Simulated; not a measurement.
# Te6Cr2Ge2, PBEsol: a self-consistent calculation at fixed positions

Program: an electronic-structure code (development build), plane waves with its own PAW datasets. The cell is strained, with displaced atoms. It was generated, and needn't be a real material.

## Input

Lengths are in Å, energies in eV and positions fractional. Keys for the starting density, mixing and convergence are left out.

```yaml
crystal:
  lattice:
    - [6.867299, -0.056601, 0.137935]
    - [-3.482667, 5.917192, -0.087545]
    - [-3.311939, 1.969795, 6.856712]
  atoms:
    - { symbol: Te, position: [0.885041, 0.665836, 0.776957] }
    - { symbol: Te, position: [0.30504, 0.459571, 0.725712] }
    - { symbol: Te, position: [0.554497, 0.10511, 0.744432] }
    - { symbol: Te, position: [0.131345, 0.298005, 0.285778] }
    - { symbol: Te, position: [0.738558, 0.542813, 0.27245] }
    - { symbol: Te, position: [0.515598, 0.964521, 0.251296] }
    - { symbol: Cr, position: [0.380093, 0.670255, 0.996079] }
    - { symbol: Cr, position: [0.659189, 0.301514, 0.016799] }
    - { symbol: Ge, position: [0.971968, 0.892171, 0.155914] }
    - { symbol: Ge, position: [0.960658, 0.056185, 0.851138] }
kpoints:
  mp_grid: { grid: [3, 3, 3], shift: [0.0, 0.5, 0.0] }
magnetization:
  spin_polarized: false
scf:
  occupations: { method: cold, width: 0.1221 }
  lower_state_search: "off"
hamiltonian:
  pseudopotentials: { kind: paw }
  xc: pbesol
basis:
  ecutwfc: 420
```

## Result

- Free energy: -56609.0621 eV per cell, -5660.9062 eV per atom (its zero depends on the PAW datasets)
- Energy extrapolated to zero smearing: -56609.0602 eV per cell
- Valence electrons: 152
- k-points at the start of the run: 14
- Spin: not polarised

Electrons near each atom are the smooth valence density's integral over a sphere (radii in Å: Te 1.40, Cr 1.40, Ge 1.40). The spheres may overlap, only waves up to 11 Å⁻¹ are summed, and the values aren't ionic charges.

| Atom | Electrons |
|---|---|
| Te 1 | 14.09 |
| Te 2 | 14.04 |
| Te 3 | 14.10 |
| Te 4 | 13.96 |
| Te 5 | 14.37 |
| Te 6 | 14.17 |
| Cr 7 | 12.97 |
| Cr 8 | 13.47 |
| Ge 9 | 13.44 |
| Ge 10 | 13.08 |

Long-wave Fourier components of the smooth valence density, as the integral over the cell of the density times exp(-iG·r), in electrons:

| h k l | d, Å | Re | Im |
|---|---|---|---|
| 0 0 1 | 6.928 | 34.8 | -1.25 |
| 1 0 0 | 5.712 | -3.88 | 12.7 |
| 1 -1 -1 | 5.683 | 1.47 | -0.43 |
| 0 1 0 | 5.674 | -1.64 | -3.72 |
| 1 -1 0 | 5.264 | 5.95 | 0.23 |
| 0 1 1 | 5.110 | 7.69 | 2.20 |
| 1 0 -1 | 5.055 | -5.23 | 9.81 |
| 1 0 1 | 3.958 | 3.58 | 5.93 |
| 0 1 -1 | 3.907 | 2.37 | 8.17 |
| 1 -1 -2 | 3.849 | -2.77 | 1.32 |
| 1 -1 1 | 3.473 | -3.23 | -1.81 |
| 0 0 2 | 3.464 | -47.1 | 5.87 |
| 1 -2 -1 | 3.432 | 14.9 | -8.43 |
| 2 -1 -1 | 3.431 | 16.5 | 3.19 |

This state isn't known to be the ground state. Spin polarisation was switched off, and a magnetic state may lie much lower.
